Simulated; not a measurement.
# Bi3Sc, a composed functional: a self-consistent calculation at fixed positions

Program: an electronic-structure code (development build), plane waves with its own PAW datasets. The cell is a known structure type with other elements put in, then strained and with its atoms displaced. It was generated, and needn't be a real material.

## Input

Lengths are in Å, energies in eV and positions fractional. Keys for the starting density, mixing and convergence are left out.

```yaml
crystal:
  lattice:
    - [4.666136, 0.055284, 0.064455]
    - [0.055284, 4.651619, 0.001217]
    - [0.064455, 0.001217, 4.736786]
  atoms:
    - { symbol: Bi, position: [0.991334, 0.508891, 0.533511] }
    - { symbol: Bi, position: [0.501901, 0.98883, 0.49535] }
    - { symbol: Bi, position: [0.532974, 0.502178, 0.00957] }
    - { symbol: Sc, position: [0.966496, 0.992739, 0.032159] }
kpoints:
  mp_grid: { grid: [4, 4, 4], shift: [0.5, 0.5, 0.5] }
magnetization:
  spin_polarized: false
scf:
  occupations: { method: fermi_dirac }
  lower_state_search: "off"
hamiltonian:
  pseudopotentials: { kind: paw }
  xc:
    exchange: { pbe: { weight: 1.0, kappa: 1.109, mu: 0.1113 } }
    correlation: pbesol
basis:
  ecutwfc: 420
```

## Result

- Free energy: -38774.6479 eV per cell, -9693.6620 eV per atom (its zero depends on the PAW datasets)
- Energy extrapolated to zero smearing: -38774.6310 eV per cell
- Valence electrons: 56
- k-points at the start of the run: 32
- Spin: not polarised

Electrons near each atom are the smooth valence density's integral over a sphere (radii in Å: Bi 1.40, Sc 1.40). The spheres may overlap, only waves up to 11 Å⁻¹ are summed, and the values aren't ionic charges.

| Atom | Electrons |
|---|---|
| Bi 1 | 12.93 |
| Bi 2 | 12.93 |
| Bi 3 | 12.94 |
| Sc 4 | 9.45 |

Long-wave Fourier components of the smooth valence density, as its integral over the cell times exp(-iG·r), in electrons:

| h k l | d, Å | Re | Im |
|---|---|---|---|
| 0 0 1 | 4.735 | -2.77 | -0.36 |
| 1 0 0 | 4.664 | -2.77 | 4.83 |
| 0 1 0 | 4.651 | -2.82 | 1.95 |
| 1 0 1 | 3.369 | -1.59 | 3.96 |
| 1 1 0 | 3.333 | -2.42 | -0.62 |
| 0 1 1 | 3.318 | -2.32 | -3.58 |
| 0 1 -1 | 3.318 | -2.29 | 2.27 |
| 1 0 -1 | 3.278 | -2.17 | 1.42 |
| 1 -1 0 | 3.255 | -2.12 | -0.74 |
| 1 1 1 | 2.751 | 26.7 | -2.51 |
| 1 -1 1 | 2.707 | 26.4 | -3.02 |
| 1 1 -1 | 2.701 | 25.8 | 3.12 |
| 1 -1 -1 | 2.659 | 25.3 | 2.54 |
| 0 0 2 | 2.368 | 21.5 | -4.72 |

This state isn't known to be the ground state.
